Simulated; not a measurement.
# K2Yb2Si2Se8, a composed functional: a self-consistent calculation at fixed positions

Program: an electronic-structure code (development build), plane waves with its own PAW datasets. The cell is a known structure type with other elements put in, at an estimated volume. It was generated, and needn't be a real material.

## Input

Lengths are in Å, energies in eV and positions fractional. Keys for the starting density, mixing and convergence are left out.

```yaml
crystal:
  lattice:
    - [6.49672, 0.0, 0.0]
    - [0.0, 6.744616, 0.0]
    - [-2.737242, 0.0, 8.380553]
  atoms:
    - { symbol: K, position: [0.2699, 0.1877, 0.0642] }
    - { symbol: K, position: [0.7301, 0.6877, 0.9358] }
    - { symbol: Yb, position: [0.23071, 0.16631, 0.54946] }
    - { symbol: Yb, position: [0.76929, 0.66631, 0.45054] }
    - { symbol: Si, position: [0.2179, 0.7034, 0.326] }
    - { symbol: Si, position: [0.7821, 0.2034, 0.674] }
    - { symbol: Se, position: [0.0175, 0.4392, 0.2998] }
    - { symbol: Se, position: [0.9825, 0.9392, 0.7002] }
    - { symbol: Se, position: [0.9751, 0.9384, 0.2815] }
    - { symbol: Se, position: [0.0249, 0.4384, 0.7185] }
    - { symbol: Se, position: [0.5833, 0.2025, 0.8298] }
    - { symbol: Se, position: [0.4167, 0.7025, 0.1702] }
    - { symbol: Se, position: [0.4254, 0.7592, 0.569] }
    - { symbol: Se, position: [0.5746, 0.2592, 0.431] }
kpoints:
  mp_grid: { grid: [3, 3, 2], shift: [0.0, 0.0, 0.0] }
magnetization:
  spin_polarized: false
scf:
  occupations: { method: fermi_dirac }
  lower_state_search: standard
hamiltonian:
  pseudopotentials: { kind: paw }
  xc: { exchange: r2scan, correlation: pbe }
basis:
  ecutwfc: 500
```

## Result

- Free energy: -75809.7433 eV per cell, -5414.9817 eV per atom (its zero depends on the PAW datasets)
- Energy extrapolated to zero smearing: -75809.5159 eV per cell
- Valence electrons: 202
- k-points at the start of the run: 8
- Spin: not polarised

Electrons near each atom are the smooth valence density's integral over a sphere (radii in Å: K 1.40, Yb 1.40, Si 1.40, Se 1.40). The spheres may overlap, only waves up to 11 Å⁻¹ are summed, and the values aren't ionic charges.

| Atom | Electrons |
|---|---|
| K 1 | 7.81 |
| K 2 | 7.81 |
| Yb 3 | 21.94 |
| Yb 4 | 21.94 |
| Si 5 | 4.24 |
| Si 6 | 4.24 |
| Se 7 | 15.31 |
| Se 8 | 15.31 |
| Se 9 | 15.28 |
| Se 10 | 15.28 |
| Se 11 | 15.29 |
| Se 12 | 15.29 |
| Se 13 | 15.29 |
| Se 14 | 15.29 |

Long-wave Fourier components of the smooth valence density, as its integral over the cell times exp(-iG·r), in electrons:

| h k l | d, Å | Re | Im |
|---|---|---|---|
| 0 0 1 | 8.381 | -59.2 | 0.00 |
| 1 0 0 | 6.176 | 10.8 | 0.00 |
| 1 0 -1 | 5.928 | -6.62 | 0.00 |
| 0 1 1 | 5.254 | 22.2 | 12.7 |
| 0 1 -1 | 5.254 | -22.2 | -12.7 |
| 1 1 0 | 4.555 | -19.7 | -13.6 |
| 1 -1 0 | 4.555 | 19.7 | -13.6 |
| 1 1 -1 | 4.452 | 21.5 | 20.2 |
| 1 -1 -1 | 4.452 | -21.5 | 20.2 |
| 1 0 1 | 4.366 | -11.3 | 0.00 |
| 0 0 2 | 4.190 | -4.57 | 0.00 |
| 1 0 -2 | 4.111 | 2.69 | 0.00 |
| 1 1 1 | 3.665 | 8.54 | 8.21 |
| 1 -1 1 | 3.665 | -8.54 | 8.21 |

This state isn't known to be the ground state.
